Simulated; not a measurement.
# Ga2, PBE: a self-consistent calculation at fixed positions

Program: an electronic-structure code (development build), plane waves with its own PAW datasets. The cell is strained, with displaced atoms. It was generated, and needn't be a real material.

## Input

Lengths are in Å, energies in eV and positions fractional. Keys for the starting density, mixing and convergence are left out.

```yaml
crystal:
  lattice:
    - [2.762835, -0.010336, -0.010604]
    - [1.396464, -3.997525, -0.038995]
    - [0.130082, -0.028303, -3.33249]
  atoms:
    - { symbol: Ga, position: [0.147593, 0.706877, 0.772419] }
    - { symbol: Ga, position: [0.859148, 0.27334, 0.199661] }
kpoints:
  mp_grid: { grid: [7, 5, 5], shift: [0.5, 0.5, 0.0] }
magnetization:
  spin_polarized: false
scf:
  occupations: { method: gaussian, width: 0.0715 }
  lower_state_search: "off"
hamiltonian:
  pseudopotentials: { kind: paw }
  xc: pbe
basis:
  ecutwfc: 420
```

## Result

- Free energy: -7565.9394 eV per cell, -3782.9697 eV per atom (its zero depends on the PAW datasets)
- Energy extrapolated to zero smearing: -7565.9383 eV per cell
- Valence electrons: 26
- k-points at the start of the run: 88
- Spin: not polarised

Electrons near each atom are the smooth valence density's integral over a sphere (radii in Å: Ga 1.40). The spheres may overlap, only waves up to 11 Å⁻¹ are summed, and the values aren't ionic charges.

| Atom | Electrons |
|---|---|
| Ga 1 | 11.99 |
| Ga 2 | 11.99 |

Long-wave Fourier components of the smooth valence density, as its integral over the cell times exp(-iG·r), in electrons:

| h k l | d, Å | Re | Im |
|---|---|---|---|
| 0 1 0 | 3.992 | -4.26 | -0.27 |
| 0 0 1 | 3.332 | 4.33 | 0.38 |
| 1 1 0 | 2.614 | 10.7 | 0.44 |
| 1 0 0 | 2.603 | 10.3 | -0.22 |
| 0 1 1 | 2.579 | -16.4 | -2.47 |
| 0 1 -1 | 2.537 | 14.8 | -0.38 |
| 1 1 1 | 2.104 | -8.55 | -1.11 |
| 1 0 1 | 2.087 | 12.9 | 0.86 |
| 1 0 -1 | 2.018 | -8.64 | 0.94 |
| 1 1 -1 | 2.012 | 12.4 | -0.58 |
| 0 2 0 | 1.996 | -12.5 | -1.56 |
| 1 2 0 | 1.922 | -11.7 | -1.21 |
| 1 -1 0 | 1.909 | -11.9 | 0.99 |
| 0 2 1 | 1.725 | 2.32 | 0.50 |

This state isn't known to be the ground state.
